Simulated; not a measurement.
# Cs2F6YNa, PBE: a self-consistent calculation at fixed positions

Program: an electronic-structure code (development build), plane waves with its own PAW datasets. The cell is a known structure type with other elements put in, at an estimated volume. It was generated, and needn't be a real material.

## Input

Lengths are in Å, energies in eV and positions fractional. Keys for the starting density, mixing and convergence are left out.

```yaml
crystal:
  lattice:
    - [0.0, 4.698389, 4.698389]
    - [4.698389, 0.0, 4.698389]
    - [4.698389, 4.698389, 0.0]
  atoms:
    - { symbol: Cs, position: [0.25, 0.25, 0.25] }
    - { symbol: Cs, position: [0.75, 0.75, 0.75] }
    - { symbol: F, position: [0.78, 0.22, 0.22] }
    - { symbol: F, position: [0.22, 0.78, 0.22] }
    - { symbol: F, position: [0.22, 0.78, 0.78] }
    - { symbol: F, position: [0.78, 0.22, 0.78] }
    - { symbol: F, position: [0.22, 0.22, 0.78] }
    - { symbol: F, position: [0.78, 0.78, 0.22] }
    - { symbol: "Y", position: [0.0, 0.0, 0.0] }
    - { symbol: Na, position: [0.5, 0.5, 0.5] }
kpoints:
  mp_grid: { grid: [4, 4, 4], shift: [0.0, 0.0, 0.0] }
magnetization:
  spin_polarized: false
scf:
  occupations: { method: fermi_dirac }
  lower_state_search: "off"
hamiltonian:
  pseudopotentials: { kind: paw }
  xc: pbe
basis:
  ecutwfc: 420
```

## Result

- Free energy: -21542.5767 eV per cell, -2154.2577 eV per atom (its zero depends on the PAW datasets)
- Energy extrapolated to zero smearing: -21542.5767 eV per cell
- Valence electrons: 80
- k-points at the start of the run: 8
- Spin: not polarised

Electrons near each atom are the smooth valence density's integral over a sphere (radii in Å: Cs 1.40, F 0.96, Y 1.40, Na 1.40). The spheres may overlap, only waves up to 11 Å⁻¹ are summed, and the values aren't ionic charges.

| Atom | Electrons |
|---|---|
| Cs 1 | 6.68 |
| Cs 2 | 6.68 |
| F 3 | 6.73 |
| F 4 | 6.73 |
| F 5 | 6.73 |
| F 6 | 6.73 |
| F 7 | 6.73 |
| F 8 | 6.73 |
| Y 9 | 9.56 |
| Na 10 | 8.13 |

Long-wave Fourier components of the smooth valence density, as its integral over the cell times exp(-iG·r), in electrons:

| h k l | d, Å | Re | Im |
|---|---|---|---|
| 0 0 1 | 5.425 | 7.89 | 0.00 |
| 0 1 0 | 5.425 | 7.89 | 0.00 |
| 1 0 0 | 5.425 | 7.89 | 0.00 |
| 1 1 1 | 5.425 | 7.89 | 0.00 |
| 0 1 1 | 4.698 | 18.2 | 0.00 |
| 1 0 1 | 4.698 | 18.2 | 0.00 |
| 1 1 0 | 4.698 | 18.2 | 0.00 |
| 1 2 1 | 3.322 | 9.97 | 0.00 |
| 2 1 1 | 3.322 | 9.97 | 0.00 |
| 0 1 -1 | 3.322 | 9.97 | 0.00 |
| 1 0 -1 | 3.322 | 9.97 | 0.00 |
| 1 1 2 | 3.322 | 9.97 | 0.00 |
| 1 -1 0 | 3.322 | 9.97 | 0.00 |
| 0 1 2 | 2.833 | -3.23 | 0.00 |

This state isn't known to be the ground state.
